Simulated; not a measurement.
# Li2Rh2Sn8Si, PBE: a self-consistent calculation at fixed positions

Program: an electronic-structure code (development build), plane waves with its own PAW datasets. The cell is a crystal's, with a point defect. It was generated, and needn't be a real material.

## Input

Lengths are in Å, energies in eV and positions fractional. Keys for the starting density, mixing and convergence are left out.

```yaml
crystal:
  lattice:
    - [0.04206, 6.791607, 0.031725]
    - [6.521843, 0.04206, -0.090129]
    - [3.359694, 3.389469, -5.755257]
  atoms:
    - { symbol: Li, position: [0.01889, 0.009928, 0.985753] }
    - { symbol: Li, position: [0.489754, 0.447688, 0.012725] }
    - { symbol: Rh, position: [0.207109, 0.239291, 0.524388] }
    - { symbol: Rh, position: [0.753898, 0.747258, 0.475455] }
    - { symbol: Sn, position: [0.717212, 0.546467, 0.231255] }
    - { symbol: Sn, position: [0.552098, 0.001161, 0.281433] }
    - { symbol: Sn, position: [0.023329, 0.182865, 0.310488] }
    - { symbol: Sn, position: [0.168997, 0.655834, 0.278758] }
    - { symbol: Sn, position: [0.778911, 0.300099, 0.731567] }
    - { symbol: Sn, position: [0.984869, 0.77349, 0.728135] }
    - { symbol: Sn, position: [0.454794, 0.991552, 0.737798] }
    - { symbol: Sn, position: [0.319604, 0.470266, 0.717582] }
    - { symbol: Si, position: [0.587395, 0.880006, 0.028805] }
kpoints:
  mp_grid: { grid: [3, 3, 3], shift: [0.5, 0.0, 0.0] }
magnetization:
  spin_polarized: false
scf:
  occupations: { method: fermi_dirac }
  lower_state_search: "off"
hamiltonian:
  pseudopotentials: { kind: paw }
  xc: pbe
basis:
  ecutwfc: 420
```

## Result

- Free energy: -62043.7152 eV per cell, -4772.5935 eV per atom (its zero depends on the PAW datasets)
- Energy extrapolated to zero smearing: -62043.6138 eV per cell
- Valence electrons: 156
- k-points at the start of the run: 14
- Spin: not polarised

Electrons near each atom are the smooth valence density's integral over a sphere (radii in Å: Li 1.40, Rh 1.40, Sn 1.40, Si 1.40). The spheres may overlap, only waves up to 11 Å⁻¹ are summed, and the values aren't ionic charges.

| Atom | Electrons |
|---|---|
| Li 1 | 2.93 |
| Li 2 | 2.82 |
| Rh 3 | 16.42 |
| Rh 4 | 16.43 |
| Sn 5 | 12.39 |
| Sn 6 | 12.54 |
| Sn 7 | 12.32 |
| Sn 8 | 12.43 |
| Sn 9 | 12.48 |
| Sn 10 | 12.32 |
| Sn 11 | 12.34 |
| Sn 12 | 12.29 |
| Si 13 | 4.00 |

Long-wave Fourier components of the smooth valence density, as its integral over the cell times exp(-iG·r), in electrons:

| h k l | d, Å | Re | Im |
|---|---|---|---|
| 1 0 0 | 5.866 | 3.30 | 3.63 |
| 1 0 1 | 5.816 | -0.76 | 0.38 |
| 0 1 1 | 5.734 | 7.68 | 4.00 |
| 0 0 1 | 5.724 | -35.2 | 0.37 |
| 0 1 0 | 5.600 | -0.04 | 2.19 |
| 1 1 1 | 4.734 | 8.86 | 8.39 |
| 1 -1 0 | 4.673 | 9.08 | 2.11 |
| 1 1 2 | 3.672 | -16.1 | -9.92 |
| 1 -1 -1 | 3.668 | -25.9 | -3.75 |
| 1 1 0 | 3.624 | -22.4 | 0.04 |
| 1 -1 1 | 3.574 | -10.4 | -7.48 |
| 2 0 1 | 3.396 | -12.5 | 4.83 |
| 1 0 -1 | 3.341 | -14.3 | 6.13 |
| 0 1 2 | 3.334 | 1.04 | 6.03 |

This state isn't known to be the ground state.
